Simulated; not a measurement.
# Ta2Na4F8, PBE: a self-consistent calculation at fixed positions

Program: an electronic-structure code (development build), plane waves with its own PAW datasets. The cell is a known structure type with other elements put in, at an estimated volume. It was generated, and needn't be a real material.

## Input

Lengths are in Å, energies in eV and positions fractional. Keys for the starting density, mixing and convergence are left out.

```yaml
crystal:
  lattice:
    - [3.372452, 0.0, 0.0]
    - [0.0, 9.618741, 0.0]
    - [-0.283727, 0.0, 5.699313]
  atoms:
    - { symbol: Ta, position: [0.0, 0.0, 0.0] }
    - { symbol: Ta, position: [0.0, 0.5, 0.5] }
    - { symbol: Na, position: [0.5128, 0.1826, 0.4272] }
    - { symbol: Na, position: [0.4872, 0.6826, 0.0728] }
    - { symbol: Na, position: [0.4872, 0.8174, 0.5728] }
    - { symbol: Na, position: [0.5128, 0.3174, 0.9272] }
    - { symbol: F, position: [0.5627, 0.4507, 0.2619] }
    - { symbol: F, position: [0.4373, 0.9507, 0.2381] }
    - { symbol: F, position: [0.4373, 0.5493, 0.7381] }
    - { symbol: F, position: [0.5627, 0.0493, 0.7619] }
    - { symbol: F, position: [0.0061, 0.1922, 0.1367] }
    - { symbol: F, position: [0.9939, 0.6922, 0.3633] }
    - { symbol: F, position: [0.9939, 0.8078, 0.8633] }
    - { symbol: F, position: [0.0061, 0.3078, 0.6367] }
kpoints:
  mp_grid: { grid: [5, 2, 3], shift: [0.0, 0.5, 0.0] }
magnetization:
  spin_polarized: false
scf:
  occupations: { method: fermi_dirac }
  lower_state_search: "off"
hamiltonian:
  pseudopotentials: { kind: paw }
  xc: pbe
basis:
  ecutwfc: 420
```

## Result

- Free energy: -32282.9603 eV per cell, -2305.9257 eV per atom (its zero depends on the PAW datasets)
- Energy extrapolated to zero smearing: -32282.8158 eV per cell
- Valence electrons: 118
- k-points at the start of the run: 8
- Spin: not polarised

Electrons near each atom are the smooth valence density's integral over a sphere (radii in Å: Ta 1.40, Na 1.40, F 0.96). The spheres may overlap, only waves up to 11 Å⁻¹ are summed, and the values aren't ionic charges.

| Atom | Electrons |
|---|---|
| Ta 1 | 11.54 |
| Ta 2 | 11.54 |
| Na 3 | 8.37 |
| Na 4 | 8.37 |
| Na 5 | 8.37 |
| Na 6 | 8.37 |
| F 7 | 6.75 |
| F 8 | 6.75 |
| F 9 | 6.75 |
| F 10 | 6.75 |
| F 11 | 6.76 |
| F 12 | 6.76 |
| F 13 | 6.76 |
| F 14 | 6.76 |

Long-wave Fourier components of the smooth valence density, as its integral over the cell times exp(-iG·r), in electrons:

| h k l | d, Å | Re | Im |
|---|---|---|---|
| 0 1 1 | 4.903 | 15.7 | 0.00 |
| 0 1 -1 | 4.903 | 15.7 | 0.00 |
| 0 2 0 | 4.809 | 0.51 | 0.00 |
| 0 2 1 | 3.676 | -7.53 | 0.00 |
| 0 2 -1 | 3.676 | 7.53 | 0.00 |
| 1 0 0 | 3.368 | -11.1 | 0.00 |
| 1 1 0 | 3.179 | 3.74 | 0.00 |
| 1 -1 0 | 3.179 | -3.74 | 0.00 |
| 0 0 2 | 2.850 | 4.06 | 0.00 |
| 1 1 -1 | 2.833 | 32.7 | 0.00 |
| 1 -1 -1 | 2.833 | 32.7 | 0.00 |
| 0 3 1 | 2.794 | 23.0 | 0.00 |
| 0 3 -1 | 2.794 | 23.0 | 0.00 |
| 1 2 0 | 2.759 | -2.45 | 0.00 |

This state isn't known to be the ground state.
